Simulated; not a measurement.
# Mn4Sn4Ir4, a composed functional: a self-consistent calculation at fixed positions

Program: an electronic-structure code (development build), plane waves with its own PAW datasets. The cell is a crystal's, with a point defect. It was generated, and needn't be a real material.

## Input

Lengths are in Å, energies in eV and positions fractional. Keys for the starting density, mixing and convergence are left out.

```yaml
crystal:
  lattice:
    - [-3.040104, 2.998574, 6.2361]
    - [3.107604, -3.10307, 6.322099]
    - [3.133647, 3.110615, -0.009249]
  atoms:
    - { symbol: Mn, position: [0.004905, 0.000505, 0.986425] }
    - { symbol: Mn, position: [0.997977, 0.502046, 0.507293] }
    - { symbol: Mn, position: [0.500229, 0.997166, 0.502063] }
    - { symbol: Mn, position: [0.496928, 0.500944, 0.013086] }
    - { symbol: Sn, position: [0.129306, 0.124705, 0.495748] }
    - { symbol: Ir, position: [0.119406, 0.631894, 0.00209] }
    - { symbol: Sn, position: [0.626628, 0.114517, 0.994202] }
    - { symbol: Sn, position: [0.621771, 0.631012, 0.509498] }
    - { symbol: Ir, position: [0.255161, 0.254679, 0.998568] }
    - { symbol: Ir, position: [0.249245, 0.750612, 0.499057] }
    - { symbol: Sn, position: [0.753135, 0.240808, 0.49892] }
    - { symbol: Ir, position: [0.742966, 0.75701, 0.002485] }
kpoints:
  mp_grid: { grid: [3, 3, 4], shift: [0.5, 0.5, 0.0] }
magnetization:
  spin_polarized: false
scf:
  occupations: { method: fermi_dirac, width: 0.0124 }
  lower_state_search: "off"
hamiltonian:
  pseudopotentials: { kind: paw }
  xc:
    exchange: { pbe: { weight: 1.0, kappa: 0.662, mu: 0.167 } }
    correlation: pbe
basis:
  ecutwfc: 420
```

## Result

- Free energy: -86813.7981 eV per cell, -7234.4832 eV per atom (its zero depends on the PAW datasets)
- Energy extrapolated to zero smearing: -86813.7897 eV per cell
- Valence electrons: 184
- k-points at the start of the run: 19
- Spin: not polarised

Electrons near each atom are the smooth valence density's integral over a sphere (radii in Å: Mn 1.40, Sn 1.40, Ir 1.40). The spheres may overlap, only waves up to 11 Å⁻¹ are summed, and the values aren't ionic charges.

| Atom | Electrons |
|---|---|
| Mn 1 | 14.28 |
| Mn 2 | 14.18 |
| Mn 3 | 14.31 |
| Mn 4 | 14.21 |
| Sn 5 | 12.58 |
| Ir 6 | 15.79 |
| Sn 7 | 12.66 |
| Sn 8 | 12.58 |
| Ir 9 | 15.77 |
| Ir 10 | 15.75 |
| Sn 11 | 12.41 |
| Ir 12 | 15.83 |

Long-wave Fourier components of the smooth valence density, as the integral over the cell of the density times exp(-iG·r), in electrons:

| h k l | d, Å | Re | Im |
|---|---|---|---|
| 0 1 0 | 7.195 | 0.40 | 6.88 |
| 1 0 0 | 7.064 | 1.18 | -5.44 |
| 1 1 0 | 6.278 | -4.01 | 3.68 |
| 0 0 1 | 4.415 | 5.06 | 1.10 |
| 1 -1 0 | 4.330 | 0.22 | 1.79 |
| 1 2 0 | 3.798 | -1.16 | 0.69 |
| 0 1 1 | 3.770 | -1.46 | 0.83 |
| 1 0 -1 | 3.759 | 1.78 | -0.70 |
| 0 1 -1 | 3.757 | -1.54 | -1.90 |
| 2 1 0 | 3.740 | 2.84 | -1.61 |
| 1 0 1 | 3.730 | 0.47 | 2.08 |
| 1 1 -1 | 3.619 | 1.40 | 40.6 |
| 1 1 1 | 3.604 | 1.76 | 39.1 |
| 0 2 0 | 3.598 | 1.40 | -38.7 |

This state isn't known to be the ground state. Spin polarisation was switched off, and a magnetic state may lie much lower.
